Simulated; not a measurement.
# Ta4Ge8, PBEsol: a self-consistent calculation at fixed positions

Program: an electronic-structure code (development build), plane waves with its own PAW datasets. The cell is a slab in vacuum. It was generated, and needn't be a real material.

## Input

Lengths are in Å, energies in eV and positions fractional. Keys for the starting density, mixing and convergence are left out.

```yaml
crystal:
  lattice:
    - [8.814374, 0.0, 0.0]
    - [2.194961, 9.646585, 0.0]
    - [0.0, 0.0, 14.500685]
  atoms:
    - { symbol: Ta, position: [0.262538, 0.302113, 0.049395] }
    - { symbol: Ta, position: [0.946634, 0.742164, 0.012991] }
    - { symbol: Ta, position: [0.510066, 0.310585, 0.141877] }
    - { symbol: Ta, position: [0.395941, 0.764401, 0.002779] }
    - { symbol: Ge, position: [0.933495, 0.010221, 0.043263] }
    - { symbol: Ge, position: [0.269367, 0.028272, 0.025798] }
    - { symbol: Ge, position: [0.882493, 0.593233, 0.139232] }
    - { symbol: Ge, position: [0.499011, 0.590679, 0.156598] }
    - { symbol: Ge, position: [0.619997, 0.902955, 0.071583] }
    - { symbol: Ge, position: [0.556071, 0.152319, 0.002862] }
    - { symbol: Ge, position: [0.169963, 0.749056, 0.122318] }
    - { symbol: Ge, position: [0.750601, 0.348141, 0.028267] }
kpoints:
  mp_grid: { grid: [2, 2, 1], shift: [0.5, 0.5, 0.0] }
magnetization:
  spin_polarized: false
scf:
  occupations: { method: cold, width: 0.2492 }
  lower_state_search: "off"
hamiltonian:
  pseudopotentials: { kind: paw }
  xc: pbesol
basis:
  ecutwfc: 420
```

## Result

- Free energy: -73231.4862 eV per cell, -6102.6239 eV per atom (its zero depends on the PAW datasets)
- Energy extrapolated to zero smearing: -73231.4750 eV per cell
- Valence electrons: 164
- k-points at the start of the run: 2
- Spin: not polarised

Electrons near each atom are the smooth valence density's integral over a sphere (radii in Å: Ta 1.40, Ge 1.40). The spheres may overlap, only waves up to 11 Å⁻¹ are summed, and the values aren't ionic charges.

| Atom | Electrons |
|---|---|
| Ta 1 | 10.96 |
| Ta 2 | 11.07 |
| Ta 3 | 11.16 |
| Ta 4 | 10.91 |
| Ge 5 | 12.55 |
| Ge 6 | 12.77 |
| Ge 7 | 12.63 |
| Ge 8 | 12.61 |
| Ge 9 | 12.65 |
| Ge 10 | 12.89 |
| Ge 11 | 12.80 |
| Ge 12 | 12.48 |

Long-wave Fourier components of the smooth valence density, as its integral over the cell times exp(-iG·r), in electrons:

| h k l | d, Å | Re | Im |
|---|---|---|---|
| 0 0 1 | 14.501 | 137 | -60.9 |
| 0 1 0 | 9.647 | 7.20 | 12.0 |
| 1 0 0 | 8.595 | -19.5 | 2.03 |
| 0 1 1 | 8.032 | 27.1 | 19.4 |
| 0 1 -1 | 8.032 | 5.40 | -7.03 |
| 1 0 1 | 7.394 | -12.3 | 10.3 |
| 1 0 -1 | 7.394 | -15.3 | -7.34 |
| 1 1 0 | 7.268 | 8.37 | 12.0 |
| 0 0 2 | 7.250 | 79.0 | -83.8 |
| 1 1 1 | 6.497 | 10.0 | 3.46 |
| 1 1 -1 | 6.497 | -1.33 | 15.9 |
| 1 -1 0 | 5.809 | -5.31 | -29.8 |
| 0 1 2 | 5.796 | 46.3 | 3.22 |
| 0 1 -2 | 5.796 | 20.5 | -16.5 |

This state isn't known to be the ground state.
